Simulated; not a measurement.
# P2Fe2Se6, PBE: a self-consistent calculation at fixed positions

Program: an electronic-structure code (development build), plane waves with its own PAW datasets. The cell is a slab in vacuum. It was generated, and needn't be a real material.

## Input

Lengths are in Å, energies in eV and positions fractional. Keys for the starting density, mixing and convergence are left out.

```yaml
crystal:
  lattice:
    - [6.21844, 0.0, 0.0]
    - [-0.025102, -7.57777, 0.0]
    - [0.0, 0.0, 15.015135]
  atoms:
    - { symbol: P, position: [0.988122, 0.027194, 0.28195] }
    - { symbol: Fe, position: [0.996014, 0.637486, 0.108027] }
    - { symbol: Fe, position: [0.472628, 0.7343, 0.204282] }
    - { symbol: Se, position: [0.821738, 0.885162, 0.159917] }
    - { symbol: Se, position: [0.306291, 0.043234, 0.264236] }
    - { symbol: Se, position: [0.331257, 0.817891, 0.054711] }
    - { symbol: P, position: [0.504267, 0.398738, 0.03566] }
    - { symbol: Se, position: [0.649738, 0.419304, 0.160408] }
    - { symbol: Se, position: [0.179719, 0.29721, 0.054795] }
    - { symbol: Se, position: [0.157369, 0.509429, 0.259022] }
kpoints:
  mp_grid: { grid: [3, 3, 1], shift: [0.0, 0.5, 0.0] }
magnetization:
  spin_polarized: false
scf:
  occupations: { method: fermi_dirac, width: 0.012 }
  lower_state_search: "off"
hamiltonian:
  pseudopotentials: { kind: paw }
  xc: pbe
basis:
  ecutwfc: 420
```

## Result

- Free energy: -43281.3013 eV per cell, -4328.1301 eV per atom (its zero depends on the PAW datasets)
- Energy extrapolated to zero smearing: -43281.2950 eV per cell
- Valence electrons: 138
- k-points at the start of the run: 5
- Spin: not polarised

Electrons near each atom are the smooth valence density's integral over a sphere (radii in Å: P 1.39, Fe 1.40, Se 1.40). The spheres may overlap, only waves up to 11 Å⁻¹ are summed, and the values aren't ionic charges.

| Atom | Electrons |
|---|---|
| P 1 | 4.66 |
| Fe 2 | 15.27 |
| Fe 3 | 15.24 |
| Se 4 | 15.04 |
| Se 5 | 15.16 |
| Se 6 | 14.73 |
| P 7 | 4.66 |
| Se 8 | 15.09 |
| Se 9 | 14.96 |
| Se 10 | 14.69 |

Long-wave Fourier components of the smooth valence density, as its integral over the cell times exp(-iG·r), in electrons:

| h k l | d, Å | Re | Im |
|---|---|---|---|
| 0 0 1 | 15.015 | 64.5 | -99.1 |
| 0 1 0 | 7.578 | -11.1 | 21.9 |
| 0 0 2 | 7.508 | -28.7 | -64.4 |
| 0 1 1 | 6.765 | 7.34 | 17.5 |
| 0 1 -1 | 6.765 | -30.3 | 5.95 |
| 1 0 0 | 6.218 | 0.11 | -28.5 |
| 1 0 1 | 5.745 | -14.3 | -8.46 |
| 1 0 -1 | 5.745 | 15.9 | -10.3 |
| 0 1 2 | 5.333 | 16.2 | 3.99 |
| 0 1 -2 | 5.333 | -23.7 | -23.1 |
| 0 0 3 | 5.005 | -19.6 | -2.82 |
| 1 -1 0 | 4.815 | -2.55 | 1.34 |
| 1 1 0 | 4.799 | -10.9 | -6.16 |
| 1 0 2 | 4.789 | 13.8 | -3.75 |

This state isn't known to be the ground state.
